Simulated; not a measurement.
# Re4Si4, RPBE with spin-orbit coupling: a self-consistent calculation at fixed positions

Program: an electronic-structure code (development build), plane waves with its own PAW datasets. The cell is strained, with displaced atoms. It was generated, and needn't be a real material.

## Input

Lengths are in Å, energies in eV and positions fractional. Keys for the starting density, mixing and convergence are left out.

```yaml
crystal:
  lattice:
    - [4.940271, -0.004153, 0.090545]
    - [-0.004153, 4.756978, -0.028863]
    - [0.090545, -0.028863, 4.884308]
  atoms:
    - { symbol: Re, position: [0.108372, 0.161858, 0.116301], spin: 2, spin_axis: [0.01853, -0.00591, 0.99981] }
    - { symbol: Re, position: [0.292656, 0.867556, 0.624992], spin: 2, spin_axis: [0.01853, -0.00591, 0.99981] }
    - { symbol: Re, position: [0.605552, 0.348419, 0.857181], spin: 2, spin_axis: [0.01853, -0.00591, 0.99981] }
    - { symbol: Re, position: [0.848307, 0.68658, 0.351715], spin: 2, spin_axis: [0.01853, -0.00591, 0.99981] }
    - { symbol: Si, position: [0.865813, 0.787937, 0.81603] }
    - { symbol: Si, position: [0.636612, 0.187091, 0.295794] }
    - { symbol: Si, position: [0.267522, 0.661325, 0.131793] }
    - { symbol: Si, position: [0.168456, 0.354827, 0.68689] }
kpoints:
  mp_grid: { grid: [4, 4, 4], shift: [0.0, 0.0, 0.5] }
magnetization:
  noncollinear: true
  spin_orbit: true
scf:
  occupations: { method: fermi_dirac }
hamiltonian:
  pseudopotentials: { kind: paw_fr }
  xc: rpbe
basis:
  ecutwfc: 420
```

## Result

- Free energy: -46185.9218 eV per cell, -5773.2402 eV per atom (its zero depends on the PAW datasets)
- Energy extrapolated to zero smearing: -46185.8343 eV per cell
- Valence electrons: 76
- k-points at the start of the run: 64
- Spin: spinor wavefunctions, with every site's spin moment under 0.01 μB

Electrons near each atom are the smooth valence density's integral over a sphere (radii in Å: Re 1.40, Si 1.40). The spheres may overlap, only waves up to 11 Å⁻¹ are summed, and the values aren't ionic charges.

| Atom | Electrons |
|---|---|
| Re 1 | 14.00 |
| Re 2 | 13.94 |
| Re 3 | 13.95 |
| Re 4 | 13.95 |
| Si 5 | 4.16 |
| Si 6 | 3.88 |
| Si 7 | 4.07 |
| Si 8 | 4.20 |

Long-wave Fourier components of the smooth valence density, as the integral over the cell of the density times exp(-iG·r), in electrons:

| h k l | d, Å | Re | Im |
|---|---|---|---|
| 1 0 0 | 4.938 | 4.61 | -2.84 |
| 0 0 1 | 4.882 | 1.83 | 0.60 |
| 0 1 0 | 4.757 | 1.43 | 0.20 |
| 1 0 1 | 3.537 | 3.99 | -13.7 |
| 1 -1 0 | 3.428 | 4.39 | -17.5 |
| 0 1 -1 | 3.427 | -4.31 | -17.9 |
| 1 1 0 | 3.423 | 3.42 | -9.00 |
| 1 0 -1 | 3.409 | -4.75 | 14.7 |
| 0 1 1 | 3.387 | -0.17 | -19.1 |
| 1 -1 1 | 2.852 | 12.4 | -7.31 |
| 1 1 1 | 2.825 | 5.38 | 12.6 |
| 1 1 -1 | 2.781 | 6.37 | -13.4 |
| 1 -1 -1 | 2.761 | 2.72 | 13.9 |
| 2 0 0 | 2.469 | -5.61 | -3.58 |

This state isn't known to be the ground state.
